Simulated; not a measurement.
# CH4, r2SCAN: a self-consistent calculation at fixed positions

Program: an electronic-structure code (development build), plane waves with its own PAW datasets. The system is an isolated atom, molecule or cluster in a periodic box.

## Input

Lengths are in Å, energies in eV and positions fractional. Keys for the starting density, mixing and convergence are left out.

```yaml
crystal:
  lattice:
    - [8.96467, 0.0, 0.0]
    - [0.0, 8.636063, 0.0]
    - [0.0, 0.0, 9.030083]
  atoms:
    - { symbol: C, position: [0.503522711, 0.493344483, 0.494345634] }
    - { symbol: H, position: [0.589771296, 0.425838132, 0.537362982] }
    - { symbol: H, position: [0.410228704, 0.435405249, 0.47808998] }
    - { symbol: H, position: [0.480326047, 0.569737997, 0.592742954] }
    - { symbol: H, position: [0.527229406, 0.574161868, 0.407257046] }
kpoints:
  mp_grid: { grid: [1, 1, 1], shift: [0.0, 0.0, 0.0] }
magnetization:
  spin_polarized: false
scf:
  occupations: { method: fermi_dirac }
  lower_state_search: "off"
hamiltonian:
  pseudopotentials: { kind: paw }
  xc: r2scan
basis:
  ecutwfc: 500
```

## Result

- Free energy: -316.3012 eV per cell, -63.2602 eV per atom (its zero depends on the PAW datasets)
- Energy extrapolated to zero smearing: -316.3012 eV per cell
- Valence electrons: 8
- k-points at the start of the run: 1
- Spin: not polarised

Electrons near each atom are the smooth valence density's integral over a sphere (radii in Å: C 1.06, H 0.66). The spheres may overlap, only waves up to 11 Å⁻¹ are summed, and the values aren't ionic charges.

| Atom | Electrons |
|---|---|
| C 1 | 4.76 |
| H 2 | 0.93 |
| H 3 | 1.02 |
| H 4 | 0.84 |
| H 5 | 0.89 |

Long-wave Fourier components of the smooth valence density, as its integral over the cell times exp(-iG·r), in electrons:

| h k l | d, Å | Re | Im |
|---|---|---|---|
| 0 0 1 | 9.030 | -7.25 | -0.05 |
| 1 0 0 | 8.965 | -7.28 | 0.13 |
| 0 1 0 | 8.636 | -7.20 | -0.13 |
| 1 0 1 | 6.362 | 6.58 | -0.06 |
| 1 0 -1 | 6.362 | 6.61 | -0.17 |
| 0 1 1 | 6.241 | 6.56 | 0.28 |
| 0 1 -1 | 6.241 | 6.50 | 0.17 |
| 1 1 0 | 6.220 | 6.57 | -0.08 |
| 1 -1 0 | 6.220 | 6.54 | -0.14 |
| 1 1 1 | 5.122 | -5.97 | 0.02 |
| 1 1 -1 | 5.122 | -5.96 | -0.09 |
| 1 -1 1 | 5.122 | -5.91 | 0.04 |
| 1 -1 -1 | 5.122 | -5.98 | 0.39 |
| 0 0 2 | 4.515 | 5.41 | 0.09 |

This state isn't known to be the ground state.
